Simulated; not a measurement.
# AsSc, HSE06: a self-consistent calculation at fixed positions

Program: an electronic-structure code (development build), plane waves with its own PAW datasets. The cell is a known structure type with other elements put in, then strained and with its atoms displaced. It was generated, and needn't be a real material.

## Input

Lengths are in Å, energies in eV and positions fractional. Keys for the starting density, mixing and convergence are left out.

```yaml
crystal:
  lattice:
    - [0.025268, 2.834685, 2.872112]
    - [2.755037, 0.062197, 2.835182]
    - [2.838296, 2.881014, -0.021061]
  atoms:
    - { symbol: As, position: [0.470003, 0.462846, 0.515185] }
    - { symbol: Sc, position: [0.940211, 0.209723, 0.897421] }
kpoints:
  mp_grid: { grid: [3, 3, 3], shift: [0, 0, 0] }
magnetization:
  spin_polarized: false
scf:
  occupations: { method: gaussian, width: 0.0272 }
hamiltonian:
  pseudopotentials: { kind: paw }
  xc: hse06
basis:
  ecutwfc: 420
```

## Result

The hybrid ran on the mesh above. Its free energy and density were then corrected to a 6×6×5 mesh, by adding the change that a PBE run showed between the two meshes.

- Free energy: -6995.0063 eV per cell, -3497.5031 eV per atom (its zero depends on the PAW datasets)
- Valence electrons: 26
- k-points at the start of the run: 14
- Spin: not polarised

Electrons near each atom are the smooth valence density's integral over a sphere (radii in Å: As 1.40, Sc 1.40). The spheres may overlap, only waves up to 11 Å⁻¹ are summed, and the values aren't ionic charges.

| Atom | Electrons |
|---|---|
| As 1 | 14.41 |
| Sc 2 | 9.63 |

Long-wave Fourier components of the smooth valence density, as its integral over the cell times exp(-iG·r), in electrons:

| h k l | d, Å | Re | Im |
|---|---|---|---|
| 0 0 1 | 3.320 | -5.39 | 5.13 |
| 1 1 1 | 3.287 | -3.79 | -5.45 |
| 1 0 0 | 3.246 | -4.32 | 0.43 |
| 0 1 0 | 3.190 | -8.69 | -8.92 |
| 1 1 0 | 2.864 | 12.4 | -0.80 |
| 1 0 1 | 2.825 | 12.8 | 5.96 |
| 0 1 1 | 2.782 | 14.1 | -2.32 |
| 1 1 2 | 2.022 | 10.9 | 3.04 |
| 2 1 1 | 2.017 | 10.2 | 3.84 |
| 1 0 -1 | 2.016 | 10.7 | 0.93 |
| 0 1 -1 | 2.005 | 5.16 | -1.49 |
| 1 2 1 | 1.975 | 5.75 | -0.28 |
| 1 -1 0 | 1.945 | 6.41 | 3.59 |
| 1 1 -1 | 1.734 | -5.22 | -6.27 |

This state isn't known to be the ground state.
